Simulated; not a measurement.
# BaF8B2, a composed functional: a self-consistent calculation at fixed positions

Program: an electronic-structure code (development build), plane waves with its own PAW datasets. The cell is strained, with displaced atoms. It was generated, and needn't be a real material.

## Input

Lengths are in Å, energies in eV and positions fractional. Keys for the starting density, mixing and convergence are left out.

```yaml
crystal:
  lattice:
    - [0.054869, 5.069186, -0.055389]
    - [6.094955, -2.466121, 0.110781]
    - [1.676212, 0.068241, -4.441099]
  atoms:
    - { symbol: Ba, position: [0.004218, 0.999887, 0.002662] }
    - { symbol: F, position: [0.599932, 0.199343, 0.075279] }
    - { symbol: F, position: [0.400579, 0.798097, 0.929896] }
    - { symbol: F, position: [0.767551, 0.541104, 0.148755] }
    - { symbol: F, position: [0.230562, 0.460816, 0.846035] }
    - { symbol: F, position: [0.389782, 0.23282, 0.470977] }
    - { symbol: F, position: [0.15523, 0.768105, 0.533393] }
    - { symbol: F, position: [0.614141, 0.773018, 0.532844] }
    - { symbol: F, position: [0.8466, 0.233118, 0.463052] }
    - { symbol: B, position: [0.652153, 0.304639, 0.292774] }
    - { symbol: B, position: [0.348674, 0.690595, 0.703428] }
kpoints:
  mp_grid: { grid: [4, 3, 4], shift: [0.5, 0.5, 0.0] }
magnetization:
  spin_polarized: false
scf:
  occupations: { method: fermi_dirac, width: 0.0129 }
  lower_state_search: "off"
hamiltonian:
  pseudopotentials: { kind: paw }
  xc: { exchange: rpbe, correlation: lyp }
basis:
  ecutwfc: 420
```

## Result

- Free energy: -12772.9283 eV per cell, -1161.1753 eV per atom (its zero depends on the PAW datasets)
- Energy extrapolated to zero smearing: -12772.9283 eV per cell
- Valence electrons: 72
- k-points at the start of the run: 24
- Spin: not polarised

Electrons near each atom are the smooth valence density's integral over a sphere (radii in Å: Ba 1.40, F 0.96, B 1.15). The spheres may overlap, only waves up to 11 Å⁻¹ are summed, and the values aren't ionic charges.

| Atom | Electrons |
|---|---|
| Ba 1 | 7.29 |
| F 2 | 6.87 |
| F 3 | 6.84 |
| F 4 | 6.87 |
| F 5 | 6.89 |
| F 6 | 6.86 |
| F 7 | 6.83 |
| F 8 | 6.87 |
| F 9 | 6.84 |
| B 10 | 6.22 |
| B 11 | 6.23 |

Long-wave Fourier components of the smooth valence density, as its integral over the cell times exp(-iG·r), in electrons:

| h k l | d, Å | Re | Im |
|---|---|---|---|
| 0 1 0 | 5.757 | -0.23 | 0.07 |
| 1 0 0 | 4.660 | -7.51 | -0.05 |
| 1 -1 0 | 4.616 | -7.36 | 0.04 |
| 0 0 1 | 4.463 | -1.30 | -0.17 |
| 0 1 1 | 4.307 | -11.4 | -0.07 |
| 1 0 1 | 3.513 | 14.6 | -0.05 |
| 1 -1 -1 | 3.412 | 14.1 | -0.36 |
| 1 1 0 | 3.079 | 6.75 | 0.10 |
| 0 1 -1 | 3.059 | 6.94 | 0.43 |
| 1 -2 0 | 3.041 | 6.77 | -0.06 |
| 1 -1 1 | 3.037 | -14.7 | 0.05 |
| 1 0 -1 | 2.995 | -15.2 | 0.05 |
| 1 1 1 | 2.961 | -0.74 | -0.81 |
| 0 2 1 | 2.912 | 15.0 | -0.41 |

This state isn't known to be the ground state.
